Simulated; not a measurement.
# Al2HgS4, LDA with spin-orbit coupling: a self-consistent calculation at fixed positions

Program: an electronic-structure code (development build), plane waves with its own PAW datasets. The cell is strained, with displaced atoms. It was generated, and needn't be a real material.

## Input

Lengths are in Å, energies in eV and positions fractional. Keys for the starting density, mixing and convergence are left out.

```yaml
crystal:
  lattice:
    - [-0.040397, 5.383594, 0.065544]
    - [5.462694, -0.040397, 0.155618]
    - [2.565682, 2.61033, -4.974912]
  atoms:
    - { symbol: Al, position: [0.530198, 0.485118, 0.985545] }
    - { symbol: Hg, position: [0.996068, 0.000947, 0.988068] }
    - { symbol: Al, position: [0.759752, 0.24421, 0.499171] }
    - { symbol: S, position: [0.371206, 0.419775, 0.739971] }
    - { symbol: S, position: [0.571249, 0.135401, 0.274832] }
    - { symbol: S, position: [0.908853, 0.854213, 0.718584] }
    - { symbol: S, position: [0.134381, 0.60098, 0.303002] }
kpoints:
  mp_grid: { grid: [4, 4, 4], shift: [0.0, 0.0, 0.5] }
magnetization:
  noncollinear: true
  spin_orbit: true
scf:
  occupations: { method: fermi_dirac }
hamiltonian:
  pseudopotentials: { kind: paw_fr }
  xc: lda
basis:
  ecutwfc: 420
```

## Result

- Free energy: -18070.4001 eV per cell, -2581.4857 eV per atom (its zero depends on the PAW datasets)
- Energy extrapolated to zero smearing: -18070.4001 eV per cell
- Valence electrons: 50
- k-points at the start of the run: 32
- Spin: spinor wavefunctions, with every site's spin moment under 0.01 μB

Electrons near each atom are the smooth valence density's integral over a sphere (radii in Å: Al 1.40, Hg 1.40, S 1.32). The spheres may overlap, only waves up to 11 Å⁻¹ are summed, and the values aren't ionic charges.

| Atom | Electrons |
|---|---|
| Al 1 | 2.54 |
| Hg 2 | 18.73 |
| Al 3 | 2.22 |
| S 4 | 5.40 |
| S 5 | 5.47 |
| S 6 | 5.44 |
| S 7 | 5.27 |

Long-wave Fourier components of the smooth valence density, as its integral over the cell times exp(-iG·r), in electrons:

| h k l | d, Å | Re | Im |
|---|---|---|---|
| 0 0 1 | 5.078 | 13.2 | 1.51 |
| 0 1 0 | 4.925 | 13.1 | -1.05 |
| 1 0 0 | 4.805 | 14.6 | -0.10 |
| 1 0 1 | 4.707 | 13.4 | 2.55 |
| 0 1 1 | 4.695 | 13.0 | 0.66 |
| 1 -1 0 | 3.862 | 14.7 | -0.55 |
| 1 1 1 | 3.801 | 14.5 | 1.29 |
| 1 1 0 | 3.131 | 13.9 | 11.3 |
| 1 -1 1 | 3.108 | 13.9 | 11.8 |
| 1 -1 -1 | 3.041 | 14.6 | -10.8 |
| 1 1 2 | 2.962 | 11.9 | -7.65 |
| 0 1 -1 | 2.953 | 13.4 | -0.79 |
| 1 0 -1 | 2.898 | 11.4 | -1.50 |
| 1 0 2 | 2.834 | 13.0 | 2.97 |

This state isn't known to be the ground state.
